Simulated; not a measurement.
# Bi2Ba2Ag2, PBE: a self-consistent calculation at fixed positions

Program: an electronic-structure code (development build), plane waves with its own PAW datasets. The cell is disordered. It was generated, and needn't be a real material.

## Input

Lengths are in Å, energies in eV and positions fractional. Keys for the starting density, mixing and convergence are left out.

```yaml
crystal:
  lattice:
    - [5.79805, 0.092011, -0.096312]
    - [0.670194, 5.887616, -0.574906]
    - [-0.222822, 0.915133, 5.646325]
  atoms:
    - { symbol: Bi, position: [0.283542, 0.681796, 0.303534] }
    - { symbol: Bi, position: [0.963332, 0.475104, 0.01459] }
    - { symbol: Ba, position: [0.465743, 0.377206, 0.792109] }
    - { symbol: Ba, position: [0.989097, 0.137054, 0.49606] }
    - { symbol: Ag, position: [0.600946, 0.854328, 0.988127] }
    - { symbol: Ag, position: [0.768949, 0.670589, 0.450523] }
kpoints:
  mp_grid: { grid: [3, 3, 3], shift: [0.5, 0.5, 0.0] }
magnetization:
  spin_polarized: false
scf:
  occupations: { method: fermi_dirac }
  lower_state_search: "off"
hamiltonian:
  pseudopotentials: { kind: paw }
  xc: pbe
basis:
  ecutwfc: 420
```

## Result

- Free energy: -51873.4459 eV per cell, -8645.5743 eV per atom (its zero depends on the PAW datasets)
- Energy extrapolated to zero smearing: -51873.3893 eV per cell
- Valence electrons: 88
- k-points at the start of the run: 14
- Spin: not polarised

Electrons near each atom are the smooth valence density's integral over a sphere (radii in Å: Bi 1.40, Ba 1.40, Ag 1.40). The spheres may overlap, only waves up to 11 Å⁻¹ are summed, and the values aren't ionic charges.

| Atom | Electrons |
|---|---|
| Bi 1 | 12.98 |
| Bi 2 | 13.02 |
| Ba 3 | 7.47 |
| Ba 4 | 7.41 |
| Ag 5 | 18.03 |
| Ag 6 | 18.06 |

Long-wave Fourier components of the smooth valence density, as the integral over the cell of the density times exp(-iG·r), in electrons:

| h k l | d, Å | Re | Im |
|---|---|---|---|
| 0 1 0 | 5.890 | -15.8 | 27.3 |
| 1 0 0 | 5.740 | -2.00 | 16.4 |
| 0 0 1 | 5.704 | 3.84 | -9.98 |
| 1 1 0 | 4.416 | -21.6 | -11.2 |
| 0 1 1 | 4.240 | 18.4 | 1.58 |
| 1 0 -1 | 4.175 | -5.35 | 5.31 |
| 0 1 -1 | 3.969 | -12.0 | -6.54 |
| 1 0 1 | 3.928 | -13.7 | -5.55 |
| 1 -1 0 | 3.861 | 0.91 | 12.8 |
| 1 1 1 | 3.496 | -18.2 | -1.62 |
| 1 1 -1 | 3.487 | -11.5 | 3.54 |
| 1 -1 -1 | 3.331 | -22.3 | 7.49 |
| 1 -1 1 | 3.079 | -14.4 | 20.9 |
| 0 2 0 | 2.945 | -7.91 | -1.59 |

This state isn't known to be the ground state.
